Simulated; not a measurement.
# NP, a composed functional: a self-consistent calculation at fixed positions

Program: an electronic-structure code (development build), plane waves with its own PAW datasets. The cell is a known structure type with other elements put in, then strained and with its atoms displaced. It was generated, and needn't be a real material.

## Input

Lengths are in Å, energies in eV and positions fractional. Keys for the starting density, mixing and convergence are left out.

```yaml
crystal:
  lattice:
    - [-0.014362, 2.327434, 2.351396]
    - [2.318696, -0.001862, 2.338896]
    - [2.319412, 2.31565, -0.002578]
  atoms:
    - { symbol: "N", position: [0.002525, 0.954979, 0.98351] }
    - { symbol: P, position: [0.387733, 0.491942, 0.594724] }
kpoints:
  mp_grid: { grid: [7, 7, 7], shift: [0.0, 0.0, 0.5] }
magnetization:
  spin_polarized: false
scf:
  occupations: { method: cold, width: 0.0312 }
  lower_state_search: "off"
hamiltonian:
  pseudopotentials: { kind: paw }
  xc: { exchange: r2scan, correlation: pbesol }
basis:
  ecutwfc: 500
```

## Result

- Free energy: -1144.8897 eV per cell, -572.4449 eV per atom (its zero depends on the PAW datasets)
- Energy extrapolated to zero smearing: -1144.8897 eV per cell
- Valence electrons: 10
- k-points at the start of the run: 172
- Spin: not polarised

Electrons near each atom are the smooth valence density's integral over a sphere (radii in Å: N 1.02, P 1.39). The spheres may overlap, only waves up to 11 Å⁻¹ are summed, and the values aren't ionic charges.

| Atom | Electrons |
|---|---|
| N 1 | 4.64 |
| P 2 | 4.22 |

Long-wave Fourier components of the smooth valence density, as its integral over the cell times exp(-iG·r), in electrons:

| h k l | d, Å | Re | Im |
|---|---|---|---|
| 1 0 0 | 2.707 | 2.06 | -0.77 |
| 0 0 1 | 2.689 | 1.97 | 0.92 |
| 0 1 0 | 2.688 | 1.69 | 0.77 |
| 1 1 1 | 2.685 | 1.62 | 0.89 |
| 1 1 0 | 2.346 | 3.11 | 1.17 |
| 0 1 1 | 2.326 | 3.08 | 0.69 |
| 1 0 1 | 2.322 | 3.28 | 0.30 |
| 1 0 -1 | 1.657 | 1.28 | -0.23 |
| 2 1 1 | 1.654 | 1.20 | 0.40 |
| 1 -1 0 | 1.648 | 1.18 | -0.43 |
| 0 1 -1 | 1.647 | 1.23 | 0.18 |
| 1 2 1 | 1.647 | 0.96 | 0.78 |
| 1 1 2 | 1.639 | 1.06 | 0.62 |
| 2 1 0 | 1.417 | 0.77 | 0.39 |

This state isn't known to be the ground state.
